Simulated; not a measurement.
# HgAs2O6, PBE with spin-orbit coupling: a self-consistent calculation at fixed positions

Program: an electronic-structure code (development build), plane waves with its own PAW datasets. The cell is strained, with displaced atoms. It was generated, and needn't be a real material.

## Input

Lengths are in Å, energies in eV and positions fractional. Keys for the starting density, mixing and convergence are left out.

```yaml
crystal:
  lattice:
    - [4.773642, 0.079784, 0.028828]
    - [-2.317726, 4.185244, 0.077938]
    - [0.029631, 0.109609, 4.806921]
  atoms:
    - { symbol: Hg, position: [0.953439, 0.941173, 0.974677] }
    - { symbol: As, position: [0.323892, 0.667582, 0.510257] }
    - { symbol: As, position: [0.670823, 0.327833, 0.491888] }
    - { symbol: O, position: [0.322622, 0.957013, 0.308321] }
    - { symbol: O, position: [0.990887, 0.383807, 0.304848] }
    - { symbol: O, position: [0.646503, 0.626922, 0.328548] }
    - { symbol: O, position: [0.981702, 0.619643, 0.714188] }
    - { symbol: O, position: [0.592351, 0.981863, 0.704204] }
    - { symbol: O, position: [0.367412, 0.384475, 0.720479] }
kpoints:
  mp_grid: { grid: [4, 4, 4], shift: [0.0, 0.5, 0.5] }
magnetization:
  noncollinear: true
  spin_orbit: true
scf:
  occupations: { method: fermi_dirac, width: 0.038 }
hamiltonian:
  pseudopotentials: { kind: paw_fr }
  xc: pbe
basis:
  ecutwfc: 420
```

## Result

- Free energy: -26962.7847 eV per cell, -2995.8650 eV per atom (its zero depends on the PAW datasets)
- Energy extrapolated to zero smearing: -26962.7847 eV per cell
- Valence electrons: 86
- k-points at the start of the run: 32
- Spin: spinor wavefunctions, with every site's spin moment under 0.01 μB

Electrons near each atom are the smooth valence density's integral over a sphere (radii in Å: Hg 1.40, As 1.40, O 0.95). The spheres may overlap, only waves up to 11 Å⁻¹ are summed, and the values aren't ionic charges.

| Atom | Electrons |
|---|---|
| Hg 1 | 18.57 |
| As 2 | 17.15 |
| As 3 | 16.84 |
| O 4 | 5.86 |
| O 5 | 5.91 |
| O 6 | 5.95 |
| O 7 | 5.88 |
| O 8 | 5.89 |
| O 9 | 5.81 |

Long-wave Fourier components of the smooth valence density, as the integral over the cell of the density times exp(-iG·r), in electrons:

| h k l | d, Å | Re | Im |
|---|---|---|---|
| 0 0 1 | 4.803 | -18.3 | 3.63 |
| 0 1 0 | 4.220 | -1.89 | 7.73 |
| 1 0 0 | 4.213 | 1.12 | 3.58 |
| 1 -1 0 | 4.097 | -2.08 | -2.57 |
| 0 1 1 | 3.242 | 22.0 | 5.07 |
| 1 0 1 | 3.219 | 23.4 | 3.00 |
| 1 -1 -1 | 3.136 | 26.4 | -2.94 |
| 1 0 -1 | 3.118 | 22.0 | 3.61 |
| 0 1 -1 | 3.103 | 23.7 | 2.03 |
| 1 -1 1 | 3.099 | 22.8 | 1.85 |
| 1 1 0 | 2.459 | 14.7 | 4.35 |
| 0 0 2 | 2.402 | 8.68 | 5.90 |
| 1 -2 0 | 2.390 | 14.4 | -3.96 |
| 2 -1 0 | 2.386 | 16.8 | 1.65 |

This state isn't known to be the ground state.
